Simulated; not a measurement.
# Si4Ta4Ni4, PBE: a self-consistent calculation at fixed positions

Program: an electronic-structure code (development build), plane waves with its own PAW datasets. The cell is a known structure type with other elements put in, then strained and with its atoms displaced. It was generated, and needn't be a real material.

## Input

Lengths are in Å, energies in eV and positions fractional. Keys for the starting density, mixing and convergence are left out.

```yaml
crystal:
  lattice:
    - [6.172033, -0.074084, -0.046445]
    - [-0.043605, 3.604682, 0.016968]
    - [-0.053245, 0.033048, 7.207529]
  atoms:
    - { symbol: Si, position: [0.77437, 0.245837, 0.646532] }
    - { symbol: Si, position: [0.726829, 0.696154, 0.147561] }
    - { symbol: Si, position: [0.275587, 0.285172, 0.883806] }
    - { symbol: Si, position: [0.230352, 0.740029, 0.353835] }
    - { symbol: Ta, position: [0.02915, 0.256209, 0.177516] }
    - { symbol: Ta, position: [0.449242, 0.732142, 0.692627] }
    - { symbol: Ta, position: [0.547753, 0.214342, 0.317907] }
    - { symbol: Ta, position: [0.962012, 0.750824, 0.838538] }
    - { symbol: Ni, position: [0.101159, 0.204438, 0.584844] }
    - { symbol: Ni, position: [0.365471, 0.761458, 0.062788] }
    - { symbol: Ni, position: [0.650138, 0.272652, 0.931773] }
    - { symbol: Ni, position: [0.847928, 0.778003, 0.430703] }
kpoints:
  mp_grid: { grid: [3, 5, 3], shift: [0.5, 0.0, 0.5] }
magnetization:
  spin_polarized: false
scf:
  occupations: { method: fermi_dirac }
  lower_state_search: "off"
hamiltonian:
  pseudopotentials: { kind: paw }
  xc: pbe
basis:
  ecutwfc: 420
```

## Result

- Free energy: -65636.7266 eV per cell, -5469.7272 eV per atom (its zero depends on the PAW datasets)
- Energy extrapolated to zero smearing: -65636.6012 eV per cell
- Valence electrons: 140
- k-points at the start of the run: 23
- Spin: not polarised

Electrons near each atom are the smooth valence density's integral over a sphere (radii in Å: Si 1.40, Ta 1.40, Ni 1.38). The spheres may overlap, only waves up to 11 Å⁻¹ are summed, and the values aren't ionic charges.

| Atom | Electrons |
|---|---|
| Si 1 | 4.34 |
| Si 2 | 4.43 |
| Si 3 | 4.26 |
| Si 4 | 3.96 |
| Ta 5 | 11.39 |
| Ta 6 | 11.27 |
| Ta 7 | 11.37 |
| Ta 8 | 11.37 |
| Ni 9 | 18.16 |
| Ni 10 | 18.34 |
| Ni 11 | 18.33 |
| Ni 12 | 18.23 |

Long-wave Fourier components of the smooth valence density, as its integral over the cell times exp(-iG·r), in electrons:

| h k l | d, Å | Re | Im |
|---|---|---|---|
| 0 0 1 | 7.207 | 3.85 | 1.31 |
| 1 0 0 | 6.170 | 2.68 | 5.16 |
| 1 0 -1 | 4.721 | -24.3 | -5.11 |
| 1 0 1 | 4.653 | -20.4 | -0.80 |
| 0 1 0 | 3.604 | 5.27 | 0.54 |
| 0 0 2 | 3.603 | 15.8 | 0.70 |
| 0 1 1 | 3.235 | -5.02 | -1.76 |
| 0 1 -1 | 3.212 | -10.2 | 2.06 |
| 1 -1 0 | 3.145 | 0.41 | 2.20 |
| 1 0 -2 | 3.132 | 33.3 | 6.60 |
| 1 0 2 | 3.092 | -31.5 | -0.18 |
| 2 0 0 | 3.085 | 12.2 | 1.41 |
| 1 1 0 | 3.080 | 7.93 | -6.08 |
| 1 -1 -1 | 2.899 | -33.4 | -5.78 |

This state isn't known to be the ground state.
